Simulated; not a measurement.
# Nd2Ni2Ge4, PBE: a self-consistent calculation at fixed positions

Program: an electronic-structure code (development build), plane waves with its own PAW datasets. The cell is a known structure type with other elements put in, at an estimated volume. It was generated, and needn't be a real material.

## Input

Lengths are in Å, energies in eV and positions fractional. Keys for the starting density, mixing and convergence are left out.

```yaml
crystal:
  lattice:
    - [4.11914944, 0.0, 0.0]
    - [2.05957472, -8.54581917, 0.0]
    - [0.0, 0.0, -4.04226986]
  atoms:
    - { symbol: Nd, position: [0.1043, 0.7914, 0.75] }
    - { symbol: Nd, position: [0.8957, 0.2086, 0.25] }
    - { symbol: Ni, position: [0.7502, 0.4996, 0.75] }
    - { symbol: Ni, position: [0.2498, 0.5004, 0.25] }
    - { symbol: Ge, position: [0.464, 0.072, 0.75] }
    - { symbol: Ge, position: [0.536, 0.928, 0.25] }
    - { symbol: Ge, position: [0.319, 0.362, 0.75] }
    - { symbol: Ge, position: [0.681, 0.638, 0.25] }
kpoints:
  mp_grid: { grid: [5, 2, 5], shift: [0.0, 0.0, 0.5] }
magnetization:
  spin_polarized: true
scf:
  occupations: { method: fermi_dirac }
hamiltonian:
  pseudopotentials: { kind: paw }
  xc: pbe
basis:
  ecutwfc: 420
```

## Result

- Free energy: -43526.2606 eV per cell, -5440.7826 eV per atom (its zero depends on the PAW datasets)
- Energy extrapolated to zero smearing: -43526.1066 eV per cell
- Valence electrons: 120
- k-points at the start of the run: 26 (the crystal's symmetry wasn't imposed)
- Spin: collinear
- Total spin moment of the cell: about 6.8 μB

Electrons near each atom are the smooth valence density's integral over a sphere (radii in Å: Nd 1.40, Ni 1.38, Ge 1.40). The spheres may overlap, only waves up to 11 Å⁻¹ are summed, and the values aren't ionic charges. The spin moments are the program's own, from other spheres that don't overlap.

| Atom | Electrons | Spin moment, μB |
|---|---|---|
| Nd 1 | 11.68 | 3.21 |
| Nd 2 | 11.68 | 3.21 |
| Ni 3 | 17.82 | 0.02 |
| Ni 4 | 17.82 | 0.02 |
| Ge 5 | 13.29 | -0.01 |
| Ge 6 | 13.29 | -0.01 |
| Ge 7 | 13.31 | -0.01 |
| Ge 8 | 13.31 | -0.01 |

Long-wave Fourier components of the smooth valence density, as its integral over the cell times exp(-iG·r), in electrons:

| h k l | d, Å | Re | Im |
|---|---|---|---|
| 0 1 0 | 8.546 | -21.5 | 0.00 |
| 0 2 0 | 4.273 | 25.4 | 0.00 |
| 1 0 0 | 4.005 | -16.9 | 0.00 |
| 1 1 0 | 4.005 | -16.9 | 0.00 |
| 0 1 1 | 3.654 | 10.1 | 0.00 |
| 0 1 -1 | 3.654 | -10.1 | 0.00 |
| 1 2 0 | 3.338 | -1.98 | 0.00 |
| 1 -1 0 | 3.338 | -1.98 | 0.00 |
| 0 2 1 | 2.937 | -10.2 | 0.00 |
| 0 2 -1 | 2.937 | 10.2 | 0.00 |
| 0 3 0 | 2.849 | -15.0 | 0.00 |
| 1 0 1 | 2.845 | 2.05 | 0.00 |
| 1 0 -1 | 2.845 | -2.05 | 0.00 |
| 1 1 1 | 2.845 | -2.05 | 0.00 |

This state isn't known to be the ground state. An open f shell has many self-consistent states, and a run often ends in a higher one.
